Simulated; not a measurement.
# Tl4Al4F15, r2SCAN: a self-consistent calculation at fixed positions

Program: an electronic-structure code (development build), plane waves with its own PAW datasets. The cell is a crystal's, with a point defect. It was generated, and needn't be a real material.

## Input

Lengths are in Å, energies in eV and positions fractional. Keys for the starting density, mixing and convergence are left out.

```yaml
crystal:
  lattice:
    - [7.21845, 3.65643, 0.022831]
    - [0.013253, 7.286354, 0.036003]
    - [0.004244, 0.031639, 6.292395]
  atoms:
    - { symbol: Tl, position: [0.248548, 0.120054, 0.496254] }
    - { symbol: Tl, position: [0.239933, 0.63559, 0.495438] }
    - { symbol: Tl, position: [0.750919, 0.366618, 0.500415] }
    - { symbol: Tl, position: [0.759486, 0.870213, 0.49918] }
    - { symbol: Al, position: [0.989463, 0.999711, 0.998545] }
    - { symbol: Al, position: [0.004213, 0.482795, 0.003526] }
    - { symbol: Al, position: [0.505583, 0.265087, 0.992823] }
    - { symbol: Al, position: [0.506419, 0.747439, 0.008547] }
    - { symbol: F, position: [0.253368, 0.362176, 0.992308] }
    - { symbol: F, position: [0.246171, 0.884446, 0.006541] }
    - { symbol: F, position: [0.75178, 0.107554, 0.00018] }
    - { symbol: F, position: [0.747193, 0.614658, 0.003782] }
    - { symbol: F, position: [0.997501, 0.254794, 0.007999] }
    - { symbol: F, position: [0.007731, 0.744541, 0.999172] }
    - { symbol: F, position: [0.498287, 0.00452, 0.996849] }
    - { symbol: F, position: [0.514997, 0.488952, 0.003945] }
    - { symbol: F, position: [0.995612, 0.997566, 0.261667] }
    - { symbol: F, position: [0.992131, 0.497741, 0.268514] }
    - { symbol: F, position: [0.499251, 0.245405, 0.279146] }
    - { symbol: F, position: [0.50358, 0.743656, 0.277195] }
    - { symbol: F, position: [0.996967, 0.015704, 0.727636] }
    - { symbol: F, position: [0.018973, 0.484656, 0.736555] }
    - { symbol: F, position: [0.497102, 0.746203, 0.730959] }
kpoints:
  mp_grid: { grid: [3, 3, 3], shift: [0.0, 0.5, 0.5] }
magnetization:
  spin_polarized: false
scf:
  occupations: { method: fermi_dirac, width: 0.0113 }
  lower_state_search: "off"
hamiltonian:
  pseudopotentials: { kind: paw }
  xc: r2scan
basis:
  ecutwfc: 500
```

## Result

- Free energy: -60169.3162 eV per cell, -2616.0572 eV per atom (its zero depends on the PAW datasets)
- Energy extrapolated to zero smearing: -60169.3148 eV per cell
- Valence electrons: 169
- k-points at the start of the run: 14
- Spin: not polarised

Electrons near each atom are the smooth valence density's integral over a sphere (radii in Å: Tl 1.40, Al 1.40, F 0.96). The spheres may overlap, only waves up to 11 Å⁻¹ are summed, and the values aren't ionic charges.

| Atom | Electrons |
|---|---|
| Tl 1 | 11.10 |
| Tl 2 | 11.11 |
| Tl 3 | 11.11 |
| Tl 4 | 11.10 |
| Al 5 | 5.58 |
| Al 6 | 5.69 |
| Al 7 | 4.28 |
| Al 8 | 5.07 |
| F 9 | 6.85 |
| F 10 | 6.83 |
| F 11 | 6.88 |
| F 12 | 6.87 |
| F 13 | 6.88 |
| F 14 | 6.84 |
| F 15 | 6.82 |
| F 16 | 6.88 |
| F 17 | 6.83 |
| F 18 | 6.82 |
| F 19 | 6.77 |
| F 20 | 6.81 |
| F 21 | 6.81 |
| F 22 | 6.82 |
| F 23 | 6.79 |

Long-wave Fourier components of the smooth valence density, as its integral over the cell times exp(-iG·r), in electrons:

| h k l | d, Å | Re | Im |
|---|---|---|---|
| 1 0 0 | 7.212 | 8.32 | 0.38 |
| 1 1 0 | 6.513 | 0.70 | -7.50 |
| 0 1 0 | 6.494 | 0.99 | 4.75 |
| 0 0 1 | 6.292 | 11.2 | -7.63 |
| 1 0 1 | 4.744 | 0.28 | 6.30 |
| 1 0 -1 | 4.738 | -1.94 | -5.48 |
| 1 1 1 | 4.547 | 4.32 | -0.26 |
| 0 1 1 | 4.538 | -5.25 | -2.22 |
| 1 1 -1 | 4.504 | -6.97 | 0.28 |
| 0 1 -1 | 4.500 | 4.23 | -1.88 |
| 2 1 0 | 4.020 | -0.56 | 8.34 |
| 1 -1 0 | 4.006 | 0.00 | 5.25 |
| 1 2 0 | 3.643 | 11.9 | 3.05 |
| 2 0 0 | 3.606 | 12.1 | -1.94 |

This state isn't known to be the ground state.
